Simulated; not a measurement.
# Rb3F6V, RPBE: a self-consistent calculation at fixed positions

Program: an electronic-structure code (development build), plane waves with its own PAW datasets. The cell is a known structure type with other elements put in, then strained and with its atoms displaced. It was generated, and needn't be a real material.

## Input

Lengths are in Å, energies in eV and positions fractional. Keys for the starting density, mixing and convergence are left out.

```yaml
crystal:
  lattice:
    - [-0.03383, 4.290799, 4.521643]
    - [4.49582, 0.115976, 4.371837]
    - [4.554304, 4.199477, 0.057492]
  atoms:
    - { symbol: Rb, position: [0.240821, 0.252835, 0.260926] }
    - { symbol: Rb, position: [0.746282, 0.753274, 0.754984] }
    - { symbol: Rb, position: [0.489931, 0.499464, 0.500898] }
    - { symbol: F, position: [0.774088, 0.219191, 0.214361] }
    - { symbol: F, position: [0.219057, 0.784296, 0.214663] }
    - { symbol: F, position: [0.225259, 0.782115, 0.776326] }
    - { symbol: F, position: [0.783055, 0.211665, 0.784724] }
    - { symbol: F, position: [0.223759, 0.219272, 0.784928] }
    - { symbol: F, position: [0.780509, 0.774376, 0.229647] }
    - { symbol: V, position: [0.008358, 0.000416, 0.997805] }
kpoints:
  mp_grid: { grid: [4, 4, 4], shift: [0.0, 0.0, 0.5] }
magnetization:
  spin_polarized: false
scf:
  occupations: { method: cold, width: 0.1177 }
  lower_state_search: "off"
hamiltonian:
  pseudopotentials: { kind: paw }
  xc: rpbe
basis:
  ecutwfc: 420
```

## Result

- Free energy: -17611.0474 eV per cell, -1761.1047 eV per atom (its zero depends on the PAW datasets)
- Energy extrapolated to zero smearing: -17611.0155 eV per cell
- Valence electrons: 82
- k-points at the start of the run: 32
- Spin: not polarised

Electrons near each atom are the smooth valence density's integral over a sphere (radii in Å: Rb 1.40, F 0.96, V 1.40). The spheres may overlap, only waves up to 11 Å⁻¹ are summed, and the values aren't ionic charges.

| Atom | Electrons |
|---|---|
| Rb 1 | 7.47 |
| Rb 2 | 7.47 |
| Rb 3 | 7.67 |
| F 4 | 6.73 |
| F 5 | 6.80 |
| F 6 | 6.73 |
| F 7 | 6.78 |
| F 8 | 6.76 |
| F 9 | 6.73 |
| V 10 | 13.38 |

Long-wave Fourier components of the smooth valence density, as its integral over the cell times exp(-iG·r), in electrons:

| h k l | d, Å | Re | Im |
|---|---|---|---|
| 1 0 0 | 5.158 | 11.2 | -0.97 |
| 1 1 1 | 5.111 | 12.0 | -0.78 |
| 0 0 1 | 5.009 | 11.4 | 0.17 |
| 0 1 0 | 4.924 | 11.8 | 0.03 |
| 0 1 1 | 4.541 | 18.0 | 0.51 |
| 1 1 0 | 4.413 | 17.7 | -0.43 |
| 1 0 1 | 4.184 | 17.9 | -0.23 |
| 1 0 -1 | 3.198 | 12.0 | 0.41 |
| 1 2 1 | 3.132 | 12.1 | -0.30 |
| 2 1 1 | 3.112 | 11.9 | 0.74 |
| 1 1 2 | 3.087 | 12.2 | -2.31 |
| 1 -1 0 | 3.067 | 11.8 | 0.11 |
| 0 1 -1 | 2.966 | 11.4 | -1.00 |
| 1 -1 -1 | 2.733 | 2.34 | -0.66 |

This state isn't known to be the ground state.
